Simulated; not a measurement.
# Sr2I7BrLa2, PBE: a self-consistent calculation at fixed positions

Program: an electronic-structure code (development build), plane waves with its own PAW datasets. The cell is a crystal's, with a point defect. It was generated, and needn't be a real material.

## Input

Lengths are in Å, energies in eV and positions fractional. Keys for the starting density, mixing and convergence are left out.

```yaml
crystal:
  lattice:
    - [-1.541246, -0.008325, 8.251162]
    - [7.07617, -0.005018, 0.03287]
    - [2.762442, 7.127104, 4.133728]
  atoms:
    - { symbol: Sr, position: [0.390082, 0.638124, 0.185129] }
    - { symbol: Sr, position: [0.621812, 0.312674, 0.756931] }
    - { symbol: I, position: [0.38566, 0.65188, 0.841731] }
    - { symbol: I, position: [0.778586, 0.927194, 0.852518] }
    - { symbol: I, position: [0.645938, 0.380198, 0.114962] }
    - { symbol: I, position: [0.225504, 0.980473, 0.133716] }
    - { symbol: I, position: [0.918687, 0.362029, 0.361237] }
    - { symbol: I, position: [0.684821, 0.741929, 0.33991] }
    - { symbol: I, position: [0.040539, 0.661768, 0.672494] }
    - { symbol: Br, position: [0.336337, 0.248754, 0.579424] }
    - { symbol: La, position: [0.994725, 0.79654, 0.011757] }
    - { symbol: La, position: [0.99129, 0.262089, 0.03474] }
kpoints:
  mp_grid: { grid: [3, 3, 3], shift: [0.0, 0.0, 0.5] }
magnetization:
  spin_polarized: false
scf:
  occupations: { method: fermi_dirac }
  lower_state_search: "off"
hamiltonian:
  pseudopotentials: { kind: paw }
  xc: pbe
basis:
  ecutwfc: 420
```

## Result

- Free energy: -74976.7436 eV per cell, -6248.0620 eV per atom (its zero depends on the PAW datasets)
- Energy extrapolated to zero smearing: -74976.7011 eV per cell
- Valence electrons: 168
- k-points at the start of the run: 14
- Spin: not polarised

Electrons near each atom are the smooth valence density's integral over a sphere (radii in Å: Sr 1.40, I 1.40, Br 1.40, La 1.40). The spheres may overlap, only waves up to 11 Å⁻¹ are summed, and the values aren't ionic charges.

| Atom | Electrons |
|---|---|
| Sr 1 | 8.11 |
| Sr 2 | 7.99 |
| I 3 | 15.19 |
| I 4 | 15.27 |
| I 5 | 15.24 |
| I 6 | 15.27 |
| I 7 | 15.21 |
| I 8 | 15.23 |
| I 9 | 15.16 |
| Br 10 | 6.05 |
| La 11 | 8.49 |
| La 12 | 8.32 |

Long-wave Fourier components of the smooth valence density, as its integral over the cell times exp(-iG·r), in electrons:

| h k l | d, Å | Re | Im |
|---|---|---|---|
| 1 0 0 | 7.154 | 8.67 | 15.7 |
| 1 0 1 | 7.140 | 1.50 | -3.55 |
| 0 0 1 | 7.134 | 29.9 | -6.57 |
| 0 1 0 | 6.261 | -15.9 | 19.2 |
| 0 1 1 | 6.252 | 1.08 | 6.99 |
| 1 -1 0 | 5.865 | -0.72 | -4.82 |
| 1 1 1 | 4.907 | -16.0 | 1.89 |
| 1 -1 -1 | 4.531 | 15.0 | 2.66 |
| 1 -1 1 | 4.530 | -1.42 | -5.82 |
| 2 0 1 | 4.129 | -16.0 | 9.88 |
| 1 0 -1 | 4.125 | -12.1 | -5.13 |
| 1 0 2 | 4.117 | -18.8 | -8.11 |
| 1 1 0 | 4.048 | 16.4 | -7.36 |
| 1 1 2 | 4.038 | -2.44 | -21.7 |

This state isn't known to be the ground state.
